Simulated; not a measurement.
# Gd2Si4, LDA: a self-consistent calculation at fixed positions

Program: an electronic-structure code (development build), plane waves with its own PAW datasets. The cell is a known structure type with other elements put in, then strained and with its atoms displaced. It was generated, and needn't be a real material.

## Input

Lengths are in Å, energies in eV and positions fractional. Keys for the starting density, mixing and convergence are left out.

```yaml
crystal:
  lattice:
    - [0.031027, 4.072313, 0.044819]
    - [3.984042, 0.031027, 0.008089]
    - [1.993533, 1.974088, -6.940156]
  atoms:
    - { symbol: Gd, position: [0.002371, 0.98124, 0.992108] }
    - { symbol: Gd, position: [0.759014, 0.196177, 0.494664] }
    - { symbol: Si, position: [0.456827, 0.476846, 0.100926] }
    - { symbol: Si, position: [0.199534, 0.652869, 0.685954] }
    - { symbol: Si, position: [0.336309, 0.850817, 0.3223] }
    - { symbol: Si, position: [0.585583, 0.56081, 0.833008] }
kpoints:
  mp_grid: { grid: [5, 5, 3], shift: [0.5, 0.5, 0.0] }
magnetization:
  spin_polarized: false
scf:
  occupations: { method: gaussian, width: 0.0514 }
  lower_state_search: "off"
hamiltonian:
  pseudopotentials: { kind: paw }
  xc: lda
basis:
  ecutwfc: 420
```

## Result

- Free energy: -20676.4074 eV per cell, -3446.0679 eV per atom (its zero depends on the PAW datasets)
- Energy extrapolated to zero smearing: -20676.3277 eV per cell
- Valence electrons: 52
- k-points at the start of the run: 38
- Spin: not polarised

Electrons near each atom are the smooth valence density's integral over a sphere (radii in Å: Gd 1.40, Si 1.40). The spheres may overlap, only waves up to 11 Å⁻¹ are summed, and the values aren't ionic charges.

| Atom | Electrons |
|---|---|
| Gd 1 | 16.05 |
| Gd 2 | 15.92 |
| Si 3 | 3.93 |
| Si 4 | 3.67 |
| Si 5 | 3.38 |
| Si 6 | 4.19 |

Long-wave Fourier components of the smooth valence density, as its integral over the cell times exp(-iG·r), in electrons:

| h k l | d, Å | Re | Im |
|---|---|---|---|
| 0 0 1 | 6.965 | 1.55 | 1.22 |
| 1 0 0 | 3.931 | 9.61 | 9.58 |
| 1 0 1 | 3.885 | 9.43 | -9.74 |
| 0 1 0 | 3.834 | 13.2 | -6.92 |
| 0 1 1 | 3.826 | 4.57 | 10.3 |
| 0 0 2 | 3.483 | 21.3 | 1.97 |
| 1 0 -1 | 3.095 | 8.96 | -11.1 |
| 0 1 -1 | 3.029 | 6.25 | 11.7 |
| 1 0 2 | 3.028 | 9.84 | 11.9 |
| 0 1 2 | 3.018 | 14.1 | -7.75 |
| 1 1 1 | 2.869 | 0.50 | -1.36 |
| 1 -1 0 | 2.826 | 0.82 | 2.70 |
| 1 1 0 | 2.670 | 20.4 | 3.19 |
| 1 1 2 | 2.636 | 19.0 | 5.11 |

This state isn't known to be the ground state.
